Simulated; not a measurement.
# LaZn, r2SCAN: a self-consistent calculation at fixed positions

Program: an electronic-structure code (development build), plane waves with its own PAW datasets. The cell is a known structure type with other elements put in, then strained and with its atoms displaced. It was generated, and needn't be a real material.

## Input

Lengths are in Å, energies in eV and positions fractional. Keys for the starting density, mixing and convergence are left out.

```yaml
crystal:
  lattice:
    - [-0.034946, 3.102595, 3.128212]
    - [3.019231, 0.037573, 3.055692]
    - [2.986853, 2.997697, 0.069952]
  atoms:
    - { symbol: La, position: [0.987308, 0.962757, 0.031386] }
    - { symbol: Zn, position: [0.486685, 0.508388, 0.514787] }
kpoints:
  mp_grid: { grid: [5, 5, 5], shift: [0.5, 0.5, 0.5] }
magnetization:
  spin_polarized: false
scf:
  occupations: { method: methfessel_paxton, width: 0.0436 }
  lower_state_search: "off"
hamiltonian:
  pseudopotentials: { kind: paw }
  xc: r2scan
basis:
  ecutwfc: 500
```

## Result

- Free energy: -9590.1670 eV per cell, -4795.0835 eV per atom (its zero depends on the PAW datasets)
- Energy extrapolated to zero smearing: -9590.1670 eV per cell
- Valence electrons: 23
- k-points at the start of the run: 63
- Spin: not polarised

Electrons near each atom are the smooth valence density's integral over a sphere (radii in Å: La 1.40, Zn 1.40). The spheres may overlap, only waves up to 11 Å⁻¹ are summed, and the values aren't ionic charges.

| Atom | Electrons |
|---|---|
| La 1 | 8.19 |
| Zn 2 | 11.32 |

Long-wave Fourier components of the smooth valence density, as its integral over the cell times exp(-iG·r), in electrons:

| h k l | d, Å | Re | Im |
|---|---|---|---|
| 1 0 0 | 3.587 | -4.07 | -0.37 |
| 1 1 1 | 3.532 | -4.12 | 1.18 |
| 0 1 0 | 3.476 | -4.30 | 1.65 |
| 0 0 1 | 3.426 | -4.26 | -0.12 |
| 1 1 0 | 3.054 | 12.3 | 1.46 |
| 1 0 1 | 3.028 | 12.4 | -0.53 |
| 0 1 1 | 3.020 | 12.3 | -1.11 |
| 2 1 1 | 2.203 | 8.82 | 0.55 |
| 1 -1 0 | 2.163 | 8.60 | 0.61 |
| 1 0 -1 | 2.148 | 8.44 | 1.70 |
| 1 2 1 | 2.147 | 8.45 | -0.11 |
| 1 1 2 | 2.115 | 8.37 | -1.17 |
| 0 1 -1 | 2.102 | 8.21 | 1.01 |
| 2 1 0 | 1.867 | -4.96 | -0.28 |

This state isn't known to be the ground state.
